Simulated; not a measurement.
# BaMo6Se8, revPBE: a self-consistent calculation at fixed positions

Program: an electronic-structure code (development build), plane waves with its own PAW datasets. The cell is a known structure type with other elements put in, at an estimated volume. It was generated, and needn't be a real material.

## Input

Lengths are in Å, energies in eV and positions fractional. Keys for the starting density, mixing and convergence are left out.

```yaml
crystal:
  lattice:
    - [6.921141, 0.0, 0.0]
    - [0.173693, 6.918964, 0.0]
    - [0.173693, 0.16938, 6.916891]
  atoms:
    - { symbol: Ba, position: [0.0, 0.0, 0.0] }
    - { symbol: Mo, position: [0.23479, 0.56589, 0.41741] }
    - { symbol: Mo, position: [0.41741, 0.23479, 0.56589] }
    - { symbol: Mo, position: [0.56589, 0.41741, 0.23479] }
    - { symbol: Mo, position: [0.76521, 0.43411, 0.58259] }
    - { symbol: Mo, position: [0.58259, 0.76521, 0.43411] }
    - { symbol: Mo, position: [0.43411, 0.58259, 0.76521] }
    - { symbol: Se, position: [0.1233, 0.3907, 0.7365] }
    - { symbol: Se, position: [0.7365, 0.1233, 0.3907] }
    - { symbol: Se, position: [0.3907, 0.7365, 0.1233] }
    - { symbol: Se, position: [0.8767, 0.6093, 0.2635] }
    - { symbol: Se, position: [0.2635, 0.8767, 0.6093] }
    - { symbol: Se, position: [0.6093, 0.2635, 0.8767] }
    - { symbol: Se, position: [0.2512, 0.2512, 0.2512] }
    - { symbol: Se, position: [0.7488, 0.7488, 0.7488] }
kpoints:
  mp_grid: { grid: [3, 3, 3], shift: [0.5, 0.5, 0.5] }
magnetization:
  spin_polarized: false
scf:
  occupations: { method: fermi_dirac }
  lower_state_search: "off"
hamiltonian:
  pseudopotentials: { kind: paw }
  xc: revpbe
basis:
  ecutwfc: 420
```

## Result

- Free energy: -79520.0886 eV per cell, -5301.3392 eV per atom (its zero depends on the PAW datasets)
- Energy extrapolated to zero smearing: -79519.9525 eV per cell
- Valence electrons: 222
- k-points at the start of the run: 6
- Spin: not polarised

Electrons near each atom are the smooth valence density's integral over a sphere (radii in Å: Ba 1.40, Mo 1.40, Se 1.40). The spheres may overlap, only waves up to 11 Å⁻¹ are summed, and the values aren't ionic charges.

| Atom | Electrons |
|---|---|
| Ba 1 | 7.37 |
| Mo 2 | 12.82 |
| Mo 3 | 12.82 |
| Mo 4 | 12.82 |
| Mo 5 | 12.82 |
| Mo 6 | 12.82 |
| Mo 7 | 12.82 |
| Se 8 | 15.22 |
| Se 9 | 15.22 |
| Se 10 | 15.22 |
| Se 11 | 15.22 |
| Se 12 | 15.22 |
| Se 13 | 15.22 |
| Se 14 | 15.31 |
| Se 15 | 15.31 |

Long-wave Fourier components of the smooth valence density, as its integral over the cell times exp(-iG·r), in electrons:

| h k l | d, Å | Re | Im |
|---|---|---|---|
| 0 0 1 | 6.917 | -38.4 | 0.00 |
| 0 1 0 | 6.917 | -38.4 | 0.00 |
| 1 0 0 | 6.917 | -38.4 | 0.00 |
| 0 1 1 | 4.952 | 4.38 | 0.00 |
| 1 0 1 | 4.952 | 4.38 | 0.00 |
| 1 1 0 | 4.952 | 4.38 | 0.00 |
| 1 0 -1 | 4.832 | 5.98 | 0.00 |
| 0 1 -1 | 4.832 | 5.98 | 0.00 |
| 1 -1 0 | 4.832 | 5.98 | 0.00 |
| 1 1 1 | 4.095 | 17.2 | 0.00 |
| 1 1 -1 | 3.961 | 11.4 | 0.00 |
| 1 -1 1 | 3.961 | 11.4 | 0.00 |
| 1 -1 -1 | 3.961 | 11.4 | 0.00 |
| 0 0 2 | 3.458 | -34.0 | 0.00 |

This state isn't known to be the ground state.
